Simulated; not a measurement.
# Mg6Tl6, PBE: a self-consistent calculation at fixed positions

Program: an electronic-structure code (development build), plane waves with its own PAW datasets. The cell is a known structure type with other elements put in, at an estimated volume. It was generated, and needn't be a real material.

## Input

Lengths are in Å, energies in eV and positions fractional. Keys for the starting density, mixing and convergence are left out.

```yaml
crystal:
  lattice:
    - [3.742163, 0.0, 0.0]
    - [1.871082, -5.223315, 0.0]
    - [0.0, 0.0, -13.894891]
  atoms:
    - { symbol: Mg, position: [0.07187, 0.85626, 0.8904] }
    - { symbol: Mg, position: [0.92813, 0.14374, 0.3904] }
    - { symbol: Mg, position: [0.92813, 0.14374, 0.1096] }
    - { symbol: Mg, position: [0.07187, 0.85626, 0.6096] }
    - { symbol: Mg, position: [0.3912, 0.2176, 0.75] }
    - { symbol: Mg, position: [0.6088, 0.7824, 0.25] }
    - { symbol: Tl, position: [0.67745, 0.6451, 0.75] }
    - { symbol: Tl, position: [0.32255, 0.3549, 0.25] }
    - { symbol: Tl, position: [0.64055, 0.7189, 0.45059] }
    - { symbol: Tl, position: [0.35945, 0.2811, 0.95059] }
    - { symbol: Tl, position: [0.35945, 0.2811, 0.54941] }
    - { symbol: Tl, position: [0.64055, 0.7189, 0.04941] }
kpoints:
  mp_grid: { grid: [5, 4, 2], shift: [0.5, 0.5, 0.0] }
magnetization:
  spin_polarized: false
scf:
  occupations: { method: fermi_dirac }
  lower_state_search: "off"
hamiltonian:
  pseudopotentials: { kind: paw }
  xc: pbe
basis:
  ecutwfc: 420
```

## Result

- Free energy: -80206.6919 eV per cell, -6683.8910 eV per atom (its zero depends on the PAW datasets)
- Energy extrapolated to zero smearing: -80206.6193 eV per cell
- Valence electrons: 138
- k-points at the start of the run: 20
- Spin: not polarised

Electrons near each atom are the smooth valence density's integral over a sphere (radii in Å: Mg 1.40, Tl 1.40). The spheres may overlap, only waves up to 11 Å⁻¹ are summed, and the values aren't ionic charges.

| Atom | Electrons |
|---|---|
| Mg 1 | 8.94 |
| Mg 2 | 8.94 |
| Mg 3 | 8.94 |
| Mg 4 | 8.94 |
| Mg 5 | 8.99 |
| Mg 6 | 8.99 |
| Tl 7 | 11.43 |
| Tl 8 | 11.43 |
| Tl 9 | 11.40 |
| Tl 10 | 11.40 |
| Tl 11 | 11.40 |
| Tl 12 | 11.40 |

Long-wave Fourier components of the smooth valence density, as its integral over the cell times exp(-iG·r), in electrons:

| h k l | d, Å | Re | Im |
|---|---|---|---|
| 0 0 2 | 6.947 | 2.97 | 0.00 |
| 0 1 0 | 5.223 | 4.08 | 0.00 |
| 0 1 1 | 4.889 | -4.12 | 0.00 |
| 0 1 -1 | 4.889 | 4.12 | 0.00 |
| 0 1 2 | 4.175 | 6.03 | 0.00 |
| 0 1 -2 | 4.175 | 6.03 | 0.00 |
| 1 1 0 | 3.523 | -12.2 | 0.00 |
| 1 0 0 | 3.523 | -12.1 | 0.00 |
| 0 0 4 | 3.474 | 13.4 | 0.00 |
| 0 1 3 | 3.465 | 2.19 | 0.00 |
| 0 1 -3 | 3.465 | -2.19 | 0.00 |
| 1 1 1 | 3.415 | -11.0 | 0.00 |
| 1 1 -1 | 3.415 | 11.0 | 0.00 |
| 1 0 1 | 3.415 | 11.0 | 0.00 |

This state isn't known to be the ground state.
